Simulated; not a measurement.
# Mg2Pb2Li4, PBE: a self-consistent calculation at fixed positions

Program: an electronic-structure code (development build), plane waves with its own PAW datasets. The cell is strained, with displaced atoms. It was generated, and needn't be a real material.

## Input

Lengths are in Å, energies in eV and positions fractional. Keys for the starting density, mixing and convergence are left out.

```yaml
crystal:
  lattice:
    - [-3.406907, -0.083451, 3.459604]
    - [3.431175, -0.150725, 3.483873]
    - [-0.067275, 6.664935, -0.234176]
  atoms:
    - { symbol: Mg, position: [0.003627, 0.005978, 0.982233] }
    - { symbol: Mg, position: [0.507615, 0.503331, 0.494204] }
    - { symbol: Pb, position: [0.00321, 0.004962, 0.497425] }
    - { symbol: Pb, position: [0.498465, 0.504843, 0.001399] }
    - { symbol: Li, position: [0.987542, 0.509081, 0.25401] }
    - { symbol: Li, position: [0.506386, 0.006675, 0.748339] }
    - { symbol: Li, position: [0.986695, 0.503597, 0.754454] }
    - { symbol: Li, position: [0.500821, 0.020229, 0.258766] }
kpoints:
  mp_grid: { grid: [4, 4, 3], shift: [0.5, 0.5, 0.0] }
magnetization:
  spin_polarized: false
scf:
  occupations: { method: fermi_dirac }
  lower_state_search: "off"
hamiltonian:
  pseudopotentials: { kind: paw }
  xc: pbe
basis:
  ecutwfc: 420
```

## Result

- Free energy: -28481.2323 eV per cell, -3560.1540 eV per atom (its zero depends on the PAW datasets)
- Energy extrapolated to zero smearing: -28481.2061 eV per cell
- Valence electrons: 60
- k-points at the start of the run: 24
- Spin: not polarised

Electrons near each atom are the smooth valence density's integral over a sphere (radii in Å: Mg 1.40, Pb 1.40, Li 1.40). The spheres may overlap, only waves up to 11 Å⁻¹ are summed, and the values aren't ionic charges.

| Atom | Electrons |
|---|---|
| Mg 1 | 8.81 |
| Mg 2 | 8.82 |
| Pb 3 | 12.12 |
| Pb 4 | 12.10 |
| Li 5 | 2.71 |
| Li 6 | 2.71 |
| Li 7 | 2.72 |
| Li 8 | 2.71 |

Long-wave Fourier components of the smooth valence density, as the integral over the cell of the density times exp(-iG·r), in electrons:

| h k l | d, Å | Re | Im |
|---|---|---|---|
| 0 0 1 | 6.652 | -0.21 | 0.38 |
| 0 1 0 | 4.882 | -0.02 | -0.36 |
| 1 0 0 | 4.853 | -0.01 | 0.39 |
| 0 1 -1 | 4.058 | -3.72 | -0.97 |
| 1 0 -1 | 3.986 | -3.29 | -1.57 |
| 1 0 1 | 3.858 | -3.12 | 0.63 |
| 0 1 1 | 3.824 | -3.33 | 1.24 |
| 1 1 0 | 3.465 | 24.2 | -1.32 |
| 1 -1 0 | 3.418 | 24.0 | -0.39 |
| 0 0 2 | 3.326 | 23.3 | 2.70 |
| 1 1 -1 | 3.164 | -0.11 | -0.05 |
| 1 -1 1 | 3.065 | -0.23 | 0.86 |
| 1 -1 -1 | 3.017 | 0.37 | 0.21 |
| 1 1 1 | 2.990 | 0.28 | 0.60 |

This state isn't known to be the ground state.
